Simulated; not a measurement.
# MnCa7S8, r2SCAN: a self-consistent calculation at fixed positions

Program: an electronic-structure code (development build), plane waves with its own PAW datasets. The cell is a crystal's, with a point defect. It was generated, and needn't be a real material.

## Input

Lengths are in Å, energies in eV and positions fractional. Keys for the starting density, mixing and convergence are left out.

```yaml
crystal:
  lattice:
    - [0.0, 5.75995084, 5.75995084]
    - [5.75995084, 0.0, 5.75995084]
    - [5.75995084, 5.75995084, 0.0]
  atoms:
    - { symbol: Mn, position: [0.0, 0.0, 0.0], spin: 5.0 }
    - { symbol: Ca, position: [0.0, 0.0, 0.5] }
    - { symbol: Ca, position: [0.0, 0.5, 0.0] }
    - { symbol: Ca, position: [0.0, 0.5, 0.5] }
    - { symbol: Ca, position: [0.5, 0.0, 0.0] }
    - { symbol: Ca, position: [0.5, 0.0, 0.5] }
    - { symbol: Ca, position: [0.5, 0.5, 0.0] }
    - { symbol: Ca, position: [0.5, 0.5, 0.5] }
    - { symbol: S, position: [0.25, 0.25, 0.25] }
    - { symbol: S, position: [0.25, 0.25, 0.75] }
    - { symbol: S, position: [0.25, 0.75, 0.25] }
    - { symbol: S, position: [0.25, 0.75, 0.75] }
    - { symbol: S, position: [0.75, 0.25, 0.25] }
    - { symbol: S, position: [0.75, 0.25, 0.75] }
    - { symbol: S, position: [0.75, 0.75, 0.25] }
    - { symbol: S, position: [0.75, 0.75, 0.75] }
kpoints:
  mp_grid: { grid: [3, 3, 3], shift: [0.0, 0.0, 0.0] }
magnetization:
  spin_polarized: true
scf:
  occupations: { method: fermi_dirac, width: 0.0167 }
hamiltonian:
  pseudopotentials: { kind: paw }
  xc: r2scan
basis:
  ecutwfc: 500
```

## Result

- Free energy: -23938.0325 eV per cell, -1496.1270 eV per atom (its zero depends on the PAW datasets)
- Energy extrapolated to zero smearing: -23938.0325 eV per cell
- Valence electrons: 133
- k-points at the start of the run: 4
- Spin: collinear
- Total spin moment of the cell: about 5.0 μB

Electrons near each atom are the smooth valence density's integral over a sphere (radii in Å: Mn 1.40, Ca 1.40, S 1.32). The spheres may overlap, only waves up to 11 Å⁻¹ are summed, and the values aren't ionic charges. The spin moments are the program's own, from other spheres that don't overlap.

| Atom | Electrons | Spin moment, μB |
|---|---|---|
| Mn 1 | 13.51 | 4.63 |
| Ca 2 | 8.39 | 0.00 |
| Ca 3 | 8.39 | 0.00 |
| Ca 4 | 8.39 | 0.00 |
| Ca 5 | 8.39 | 0.00 |
| Ca 6 | 8.39 | 0.00 |
| Ca 7 | 8.39 | 0.00 |
| Ca 8 | 8.40 | 0.01 |
| S 9 | 5.40 | 0.00 |
| S 10 | 5.38 | 0.02 |
| S 11 | 5.38 | 0.02 |
| S 12 | 5.38 | 0.02 |
| S 13 | 5.38 | 0.02 |
| S 14 | 5.38 | 0.02 |
| S 15 | 5.38 | 0.02 |
| S 16 | 5.40 | 0.00 |

Long-wave Fourier components of the smooth valence density, as its integral over the cell times exp(-iG·r), in electrons:

| h k l | d, Å | Re | Im |
|---|---|---|---|
| 0 0 1 | 6.651 | 5.06 | 0.00 |
| 0 1 0 | 6.651 | 5.06 | 0.00 |
| 1 0 0 | 6.651 | 5.06 | 0.00 |
| 1 1 1 | 6.651 | 5.06 | 0.00 |
| 0 1 1 | 5.760 | 5.00 | 0.00 |
| 1 0 1 | 5.760 | 5.00 | 0.00 |
| 1 1 0 | 5.760 | 5.00 | 0.00 |
| 0 1 -1 | 4.073 | 4.93 | 0.00 |
| 1 0 -1 | 4.073 | 4.93 | 0.00 |
| 1 1 2 | 4.073 | 4.93 | 0.00 |
| 1 -1 0 | 4.073 | 4.93 | 0.00 |
| 1 2 1 | 4.073 | 4.93 | 0.00 |
| 2 1 1 | 4.073 | 4.93 | 0.00 |
| 1 1 -1 | 3.473 | 4.83 | 0.00 |

This state isn't known to be the ground state.
